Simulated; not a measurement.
# F6CuGe, PBE +U with spin-orbit coupling: a self-consistent calculation at fixed positions

Program: an electronic-structure code (development build), plane waves with its own PAW datasets. The cell is a known structure type with other elements put in, then strained and with its atoms displaced. It was generated, and needn't be a real material.

## Input

Lengths are in Å, energies in eV and positions fractional. Keys for the starting density, mixing and convergence are left out.

```yaml
crystal:
  lattice:
    - [2.457129, -4.204938, -0.027097]
    - [-2.436673, 1.44155, 4.403355]
    - [-2.475403, -4.215489, -0.05666]
  atoms:
    - { symbol: F, position: [0.488338, 0.277594, 0.535718] }
    - { symbol: F, position: [0.866707, 0.268856, 0.952168] }
    - { symbol: F, position: [0.2524, 0.233801, 0.179354] }
    - { symbol: F, position: [0.590052, 0.755185, 0.398486] }
    - { symbol: F, position: [0.159483, 0.76174, 0.987057] }
    - { symbol: F, position: [0.736146, 0.770865, 0.752298] }
    - { symbol: Cu, position: [0.999038, 0.527881, 0.511824], spin: 1, spin_axis: [0.41395, 0.15358, -0.89725] }
    - { symbol: Ge, position: [0.020811, 0.968945, 0.030298] }
kpoints:
  mp_grid: { grid: [5, 4, 5], shift: [0.5, 0.0, 0.5] }
magnetization:
  noncollinear: true
  spin_orbit: true
scf:
  occupations: { method: fermi_dirac }
hamiltonian:
  pseudopotentials: { kind: paw_fr }
  xc: pbe
  hubbard:
    sites: [{ species: Cu, l: d, u_eff: 3.81 }]
    projectors: all-electron-ortho-atomic
total_charge: 1
basis:
  ecutwfc: 420
```

## Result

- Free energy: -15768.5099 eV per cell, -1971.0637 eV per atom (its zero depends on the PAW datasets)
- Energy extrapolated to zero smearing: -15768.4323 eV per cell
- Valence electrons: 74
- k-points at the start of the run: 100
- Spin: spinor wavefunctions
- Total spin moment of the cell: about (-0.9, 1.3, -0.4) μB

Electrons near each atom are the smooth valence density's integral over a sphere (radii in Å: F 0.96, Cu 1.40, Ge 1.40). The spheres may overlap, only waves up to 11 Å⁻¹ are summed, and the values aren't ionic charges. The spin moments are the program's own, under a smooth weight round each atom that overlaps its neighbours', so an atom can show some of a neighbour's spin and they needn't add up to the total.

| Atom | Electrons | Spin moment (x, y, z), μB |
|---|---|---|
| F 1 | 6.51 | -0.15, 0.28, -0.10 |
| F 2 | 6.52 | -0.12, 0.24, -0.06 |
| F 3 | 6.69 | -0.05, 0.06, -0.02 |
| F 4 | 6.70 | -0.05, 0.08, -0.03 |
| F 5 | 6.95 | 0.00, 0.01, 0.00 |
| F 6 | 6.49 | -0.24, 0.22, -0.07 |
| Cu 7 | 17.65 | -0.26, 0.41, -0.16 |
| Ge 8 | 15.63 | -0.01, 0.01, 0.00 |

Eigenvalues of the Hubbard occupation matrices (spin and orbital together):

- Cu 7 3d: 0.22 0.98 0.99 0.99 0.99 0.99 0.99 0.99 1.00 1.00

Long-wave Fourier components of the smooth valence density, as its integral over the cell times exp(-iG·r), in electrons:

| h k l | d, Å | Re | Im |
|---|---|---|---|
| 0 1 0 | 4.403 | -4.78 | 5.00 |
| 0 0 1 | 4.082 | -1.44 | -0.27 |
| 1 -1 0 | 4.044 | 1.34 | -6.49 |
| 1 0 1 | 3.988 | 1.07 | -5.09 |
| 1 -1 1 | 3.582 | 15.2 | -5.34 |
| 1 0 0 | 3.573 | 21.0 | 0.87 |
| 0 1 1 | 3.549 | 20.7 | -5.25 |
| 0 1 -1 | 2.637 | 26.5 | 1.22 |
| 1 -2 0 | 2.607 | 26.0 | -0.38 |
| 1 1 1 | 2.574 | 25.3 | -4.48 |
| 1 -1 -1 | 2.466 | 11.0 | 5.23 |
| 1 0 2 | 2.443 | 12.6 | -7.97 |
| 2 -1 1 | 2.435 | 4.37 | -7.87 |
| 1 -2 1 | 2.258 | -10.2 | -8.98 |

This state isn't known to be the ground state.
